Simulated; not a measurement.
# Co2K2Te2, PBE with spin-orbit coupling: a self-consistent calculation at fixed positions

Program: an electronic-structure code (development build), plane waves with its own PAW datasets. The cell is a known structure type with other elements put in, at an estimated volume. It was generated, and needn't be a real material.

## Input

Lengths are in Å, energies in eV and positions fractional. Keys for the starting density, mixing and convergence are left out.

```yaml
crystal:
  lattice:
    - [2.22014449, 3.8453999, 0.0]
    - [-2.22014449, 3.8453999, 0.0]
    - [0.0, 0.0, 9.90602695]
  atoms:
    - { symbol: Co, position: [0.3333, 0.3334, 0.75], spin: 3, spin_axis: [0.0, 0.0, 1.0] }
    - { symbol: Co, position: [0.6666, 0.6667, 0.25], spin: 3, spin_axis: [0.0, 0.0, 1.0] }
    - { symbol: K, position: [0.0, 0.0, 0.0] }
    - { symbol: K, position: [0.0, 0.0, 0.5] }
    - { symbol: Te, position: [0.3333, 0.3334, 0.25] }
    - { symbol: Te, position: [0.6666, 0.6667, 0.75] }
kpoints:
  mp_grid: { grid: [5, 5, 2], shift: [0.0, 0.0, 0.5] }
magnetization:
  noncollinear: true
  spin_orbit: true
scf:
  occupations: { method: fermi_dirac, width: 0.1212 }
hamiltonian:
  pseudopotentials: { kind: paw_fr }
  xc: pbe
basis:
  ecutwfc: 420
```

## Result

- Free energy: -27294.7998 eV per cell, -4549.1333 eV per atom (its zero depends on the PAW datasets)
- Energy extrapolated to zero smearing: -27294.6057 eV per cell
- Valence electrons: 84
- k-points at the start of the run: 15
- Spin: spinor wavefunctions
- Total spin moment of the cell: about (0.0, 0.0, 3.5) μB

Electrons near each atom are the smooth valence density's integral over a sphere (radii in Å: Co 1.39, K 1.40, Te 1.40). The spheres may overlap, only waves up to 11 Å⁻¹ are summed, and the values aren't ionic charges. The spin moments are the program's own, under a smooth weight round each atom that overlaps its neighbours', so an atom can show some of a neighbour's spin and they needn't add up to the total.

| Atom | Electrons | Spin moment (x, y, z), μB |
|---|---|---|
| Co 1 | 16.40 | 0.00, 0.00, 1.54 |
| Co 2 | 16.40 | 0.00, 0.00, 1.54 |
| K 3 | 7.85 | 0.00, 0.00, 0.00 |
| K 4 | 7.85 | 0.00, 0.00, 0.00 |
| Te 5 | 14.25 | 0.00, 0.00, 0.06 |
| Te 6 | 14.25 | 0.00, 0.00, 0.06 |

Long-wave Fourier components of the smooth valence density, as its integral over the cell times exp(-iG·r), in electrons:

| h k l | d, Å | Re | Im |
|---|---|---|---|
| 0 0 2 | 4.953 | -42.0 | 0.00 |
| 0 1 0 | 3.845 | -13.2 | 0.01 |
| 1 0 0 | 3.845 | -13.2 | -0.01 |
| 1 1 0 | 3.845 | -13.1 | 0.00 |
| 0 1 1 | 3.585 | 4.89 | 0.00 |
| 0 1 -1 | 3.585 | -4.89 | 0.00 |
| 1 0 1 | 3.585 | 4.89 | 0.00 |
| 1 0 -1 | 3.585 | -4.89 | 0.00 |
| 1 1 1 | 3.585 | -4.89 | 0.00 |
| 1 1 -1 | 3.585 | 4.89 | 0.00 |
| 0 1 2 | 3.037 | 32.3 | -0.01 |
| 0 1 -2 | 3.037 | 32.3 | -0.01 |
| 1 0 2 | 3.037 | 32.3 | 0.01 |
| 1 0 -2 | 3.037 | 32.3 | 0.01 |

This state isn't known to be the ground state.
